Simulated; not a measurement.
# Zn6Sb4, PBE: a self-consistent calculation at fixed positions

Program: an electronic-structure code (development build), plane waves with its own PAW datasets. The cell is a known structure type with other elements put in, then strained and with its atoms displaced. It was generated, and needn't be a real material.

## Input

Lengths are in Å, energies in eV and positions fractional. Keys for the starting density, mixing and convergence are left out.

```yaml
crystal:
  lattice:
    - [6.165014, 0.01615, 0.135868]
    - [0.01615, 6.300659, -0.013814]
    - [0.135868, -0.013814, 6.157978]
  atoms:
    - { symbol: Zn, position: [0.028169, 0.464377, 0.452463] }
    - { symbol: Zn, position: [0.998669, 0.508405, 0.015217] }
    - { symbol: Zn, position: [0.516929, 0.004882, 0.527161] }
    - { symbol: Zn, position: [0.01045, 0.992497, 0.499895] }
    - { symbol: Zn, position: [0.514426, 0.979903, 0.00208] }
    - { symbol: Zn, position: [0.483188, 0.451891, 0.017952] }
    - { symbol: Sb, position: [0.226464, 0.263991, 0.188462] }
    - { symbol: Sb, position: [0.23308, 0.719907, 0.755531] }
    - { symbol: Sb, position: [0.752912, 0.776918, 0.213778] }
    - { symbol: Sb, position: [0.750395, 0.235766, 0.722265] }
kpoints:
  mp_grid: { grid: [3, 3, 3], shift: [0.5, 0.0, 0.0] }
magnetization:
  spin_polarized: false
scf:
  occupations: { method: fermi_dirac }
  lower_state_search: "off"
hamiltonian:
  pseudopotentials: { kind: paw }
  xc: pbe
basis:
  ecutwfc: 420
```

## Result

- Free energy: -45848.3985 eV per cell, -4584.8399 eV per atom (its zero depends on the PAW datasets)
- Energy extrapolated to zero smearing: -45848.3629 eV per cell
- Valence electrons: 132
- k-points at the start of the run: 14
- Spin: not polarised

Electrons near each atom are the smooth valence density's integral over a sphere (radii in Å: Zn 1.40, Sb 1.40). The spheres may overlap, only waves up to 11 Å⁻¹ are summed, and the values aren't ionic charges.

| Atom | Electrons |
|---|---|
| Zn 1 | 11.32 |
| Zn 2 | 11.55 |
| Zn 3 | 11.25 |
| Zn 4 | 11.21 |
| Zn 5 | 11.34 |
| Zn 6 | 11.46 |
| Sb 7 | 13.56 |
| Sb 8 | 13.18 |
| Sb 9 | 13.27 |
| Sb 10 | 13.28 |

Long-wave Fourier components of the smooth valence density, as its integral over the cell times exp(-iG·r), in electrons:

| h k l | d, Å | Re | Im |
|---|---|---|---|
| 0 1 0 | 6.301 | 0.42 | -3.81 |
| 1 0 0 | 6.160 | 3.51 | -1.31 |
| 0 0 1 | 6.153 | 6.50 | -2.63 |
| 1 0 1 | 4.453 | -18.6 | -7.67 |
| 1 1 0 | 4.417 | -20.8 | 10.6 |
| 0 1 -1 | 4.412 | -19.5 | -2.96 |
| 1 -1 0 | 4.393 | -19.2 | 9.54 |
| 0 1 1 | 4.392 | -20.4 | 5.73 |
| 1 0 -1 | 4.261 | -18.2 | 1.89 |
| 1 1 1 | 3.637 | -11.5 | 43.6 |
| 1 -1 1 | 3.635 | 8.98 | -40.8 |
| 1 1 -1 | 3.541 | -6.44 | -36.5 |
| 1 -1 -1 | 3.518 | 3.49 | 35.3 |
| 0 2 0 | 3.150 | 13.5 | 9.85 |

This state isn't known to be the ground state.
